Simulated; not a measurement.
# Ca2Re4, r2SCAN: a self-consistent calculation at fixed positions

Program: an electronic-structure code (development build), plane waves with its own PAW datasets. The cell is a known structure type with other elements put in, then strained and with its atoms displaced. It was generated, and needn't be a real material.

## Input

Lengths are in Å, energies in eV and positions fractional. Keys for the starting density, mixing and convergence are left out.

```yaml
crystal:
  lattice:
    - [0.212458, 4.058293, 4.065723]
    - [4.072404, 0.080878, 4.197302]
    - [4.152911, 4.270379, 0.000372]
  atoms:
    - { symbol: Ca, position: [0.121333, 0.130144, 0.137735] }
    - { symbol: Ca, position: [0.870561, 0.910178, 0.871365] }
    - { symbol: Re, position: [0.47336, 0.526946, 0.50499] }
    - { symbol: Re, position: [0.039058, 0.524862, 0.486187] }
    - { symbol: Re, position: [0.486639, 0.537346, 0.029417] }
    - { symbol: Re, position: [0.482638, 0.049261, 0.518525] }
kpoints:
  mp_grid: { grid: [4, 4, 4], shift: [0.0, 0.0, 0.5] }
magnetization:
  spin_polarized: false
scf:
  occupations: { method: fermi_dirac, width: 0.0346 }
  lower_state_search: "off"
hamiltonian:
  pseudopotentials: { kind: paw }
  xc: r2scan
basis:
  ecutwfc: 500
```

## Result

- Free energy: -47162.4587 eV per cell, -7860.4098 eV per atom (its zero depends on the PAW datasets)
- Energy extrapolated to zero smearing: -47162.4502 eV per cell
- Valence electrons: 80
- k-points at the start of the run: 32
- Spin: not polarised

Electrons near each atom are the smooth valence density's integral over a sphere (radii in Å: Ca 1.40, Re 1.40). The spheres may overlap, only waves up to 11 Å⁻¹ are summed, and the values aren't ionic charges.

| Atom | Electrons |
|---|---|
| Ca 1 | 8.47 |
| Ca 2 | 8.44 |
| Re 3 | 13.41 |
| Re 4 | 13.55 |
| Re 5 | 13.39 |
| Re 6 | 13.41 |

Long-wave Fourier components of the smooth valence density, as its integral over the cell times exp(-iG·r), in electrons:

| h k l | d, Å | Re | Im |
|---|---|---|---|
| 1 1 1 | 4.832 | 11.3 | -9.45 |
| 0 0 1 | 4.827 | -13.2 | -1.73 |
| 0 1 0 | 4.699 | -11.5 | 1.44 |
| 1 0 0 | 4.503 | -12.3 | -6.61 |
| 1 1 0 | 4.128 | 2.28 | 4.61 |
| 1 0 1 | 4.114 | -0.64 | 4.19 |
| 0 1 1 | 3.997 | 2.19 | 5.79 |
| 1 1 2 | 2.977 | -11.1 | 2.44 |
| 0 1 -1 | 2.964 | 10.7 | -2.17 |
| 1 2 1 | 2.922 | -9.99 | 4.41 |
| 2 1 1 | 2.866 | -11.6 | 1.52 |
| 1 0 -1 | 2.824 | 10.9 | 4.27 |
| 1 -1 0 | 2.768 | 10.1 | 4.07 |
| 1 0 2 | 2.543 | -20.4 | 1.69 |

This state isn't known to be the ground state.
